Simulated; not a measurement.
# Ge12Ba2, PBE: a self-consistent calculation at fixed positions

Program: an electronic-structure code (development build), plane waves with its own PAW datasets. The cell is a crystal's, with a point defect. It was generated, and needn't be a real material.

## Input

Lengths are in Å, energies in eV and positions fractional. Keys for the starting density, mixing and convergence are left out.

```yaml
crystal:
  lattice:
    - [4.688353, -0.008461, -0.003048]
    - [2.353969, -5.423039, -0.000895]
    - [0.008142, 0.001452, -12.514627]
  atoms:
    - { symbol: Ge, position: [0.220735, 0.433057, 0.765716] }
    - { symbol: Ba, position: [0.733467, 0.534664, 0.250966] }
    - { symbol: Ge, position: [0.276672, 0.519879, 0.485601] }
    - { symbol: Ge, position: [0.735687, 0.482957, 0.975186] }
    - { symbol: Ge, position: [0.726097, 0.446772, 0.515723] }
    - { symbol: Ge, position: [0.294268, 0.484264, 0.023498] }
    - { symbol: Ba, position: [0.571893, 0.836272, 0.656852] }
    - { symbol: Ge, position: [0.490124, 0.115516, 0.141886] }
    - { symbol: Ge, position: [0.404939, 0.137633, 0.361486] }
    - { symbol: Ge, position: [0.479389, 0.88248, 0.879266] }
    - { symbol: Ge, position: [0.00609, 0.025187, 0.38962] }
    - { symbol: Ge, position: [0.972468, 0.054156, 0.905117] }
    - { symbol: Ge, position: [0.984443, 0.117857, 0.586583] }
    - { symbol: Ge, position: [0.014644, 0.947787, 0.074497] }
kpoints:
  mp_grid: { grid: [4, 4, 2], shift: [0.5, 0.0, 0.5] }
magnetization:
  spin_polarized: false
scf:
  occupations: { method: fermi_dirac }
  lower_state_search: "off"
hamiltonian:
  pseudopotentials: { kind: paw }
  xc: pbe
basis:
  ecutwfc: 420
```

## Result

- Free energy: -63430.7794 eV per cell, -4530.7700 eV per atom (its zero depends on the PAW datasets)
- Energy extrapolated to zero smearing: -63430.6508 eV per cell
- Valence electrons: 188
- k-points at the start of the run: 16
- Spin: not polarised

Electrons near each atom are the smooth valence density's integral over a sphere (radii in Å: Ge 1.40, Ba 1.40). The spheres may overlap, only waves up to 11 Å⁻¹ are summed, and the values aren't ionic charges.

| Atom | Electrons |
|---|---|
| Ge 1 | 12.44 |
| Ba 2 | 7.35 |
| Ge 3 | 13.26 |
| Ge 4 | 13.23 |
| Ge 5 | 13.86 |
| Ge 6 | 13.21 |
| Ba 7 | 7.55 |
| Ge 8 | 12.94 |
| Ge 9 | 13.05 |
| Ge 10 | 13.11 |
| Ge 11 | 13.07 |
| Ge 12 | 13.28 |
| Ge 13 | 13.38 |
| Ge 14 | 13.14 |

Long-wave Fourier components of the smooth valence density, as its integral over the cell times exp(-iG·r), in electrons:

| h k l | d, Å | Re | Im |
|---|---|---|---|
| 0 0 1 | 12.515 | 6.91 | 0.49 |
| 0 0 2 | 6.257 | 42.4 | 11.1 |
| 0 1 0 | 5.419 | 8.21 | -22.2 |
| 0 1 -1 | 4.973 | 16.1 | 22.1 |
| 0 1 1 | 4.972 | -3.10 | 1.20 |
| 1 1 0 | 4.309 | 16.4 | -5.51 |
| 1 0 0 | 4.297 | 1.88 | -9.67 |
| 0 0 3 | 4.171 | -1.24 | -4.70 |
| 0 1 -2 | 4.097 | -14.3 | -9.84 |
| 0 1 2 | 4.096 | -15.9 | 4.84 |
| 1 1 1 | 4.075 | 7.62 | 6.18 |
| 1 1 -1 | 4.073 | -14.7 | 6.35 |
| 1 0 1 | 4.066 | -3.86 | 7.41 |
| 1 0 -1 | 4.063 | -7.87 | -6.25 |

This state isn't known to be the ground state.
